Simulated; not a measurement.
# CeAs2O6H2, a composed functional: a self-consistent calculation at fixed positions

Program: an electronic-structure code (development build), plane waves with its own PAW datasets. The cell is a known structure type with other elements put in, then strained and with its atoms displaced. It was generated, and needn't be a real material.

## Input

Lengths are in Å, energies in eV and positions fractional. Keys for the starting density, mixing and convergence are left out.

```yaml
crystal:
  lattice:
    - [2.92039, 4.949848, -0.021282]
    - [-2.864449, 4.91755, -0.115964]
    - [0.093417, -0.07818, 6.036737]
  atoms:
    - { symbol: Ce, position: [0.997117, 0.979277, 0.505696] }
    - { symbol: As, position: [0.635193, 0.658161, 0.204144] }
    - { symbol: As, position: [0.320363, 0.287402, 0.791472] }
    - { symbol: O, position: [0.796761, 0.82678, 0.290755] }
    - { symbol: O, position: [0.348932, 0.823678, 0.264458] }
    - { symbol: O, position: [0.826061, 0.393948, 0.297707] }
    - { symbol: O, position: [0.632833, 0.170324, 0.711484] }
    - { symbol: O, position: [0.182542, 0.20264, 0.72113] }
    - { symbol: O, position: [0.197861, 0.604395, 0.732867] }
    - { symbol: H, position: [0.664333, 0.652468, 0.928556] }
    - { symbol: H, position: [0.293469, 0.382791, 0.068639] }
kpoints:
  mp_grid: { grid: [4, 4, 3], shift: [0.0, 0.0, 0.0] }
magnetization:
  spin_polarized: false
scf:
  occupations: { method: fermi_dirac }
  lower_state_search: standard
hamiltonian:
  pseudopotentials: { kind: paw }
  xc: { exchange: r2scan, correlation: pbe }
basis:
  ecutwfc: 500
```

## Result

- Free energy: -19747.2388 eV per cell, -1795.2035 eV per atom (its zero depends on the PAW datasets)
- Energy extrapolated to zero smearing: -19747.2382 eV per cell
- Valence electrons: 80
- k-points at the start of the run: 26
- Spin: not polarised

Electrons near each atom are the smooth valence density's integral over a sphere (radii in Å: Ce 1.40, As 1.40, O 0.95, H 0.66). The spheres may overlap, only waves up to 11 Å⁻¹ are summed, and the values aren't ionic charges.

| Atom | Electrons |
|---|---|
| Ce 1 | 9.24 |
| As 2 | 17.98 |
| As 3 | 19.36 |
| O 4 | 5.86 |
| O 5 | 6.15 |
| O 6 | 6.09 |
| O 7 | 5.89 |
| O 8 | 7.66 |
| O 9 | 5.89 |
| H 10 | 0.63 |
| H 11 | 0.62 |

Long-wave Fourier components of the smooth valence density, as its integral over the cell times exp(-iG·r), in electrons:

| h k l | d, Å | Re | Im |
|---|---|---|---|
| 0 0 1 | 6.033 | -6.75 | 0.57 |
| 1 0 0 | 5.014 | -4.85 | -2.26 |
| 0 1 0 | 4.963 | -2.41 | -0.81 |
| 1 1 0 | 4.932 | -6.70 | -2.44 |
| 0 1 -1 | 3.912 | -40.8 | -2.51 |
| 1 0 1 | 3.883 | 17.3 | 0.03 |
| 1 1 -1 | 3.870 | 19.3 | 3.21 |
| 1 0 -1 | 3.830 | -38.6 | -4.47 |
| 1 1 1 | 3.769 | -37.6 | -7.68 |
| 0 1 1 | 3.757 | 21.2 | 2.72 |
| 0 0 2 | 3.016 | -36.3 | 0.09 |
| 1 -1 0 | 2.891 | 16.5 | 0.89 |
| 2 1 0 | 2.873 | 14.7 | 6.57 |
| 1 2 0 | 2.844 | 15.4 | 12.1 |

This state isn't known to be the ground state.
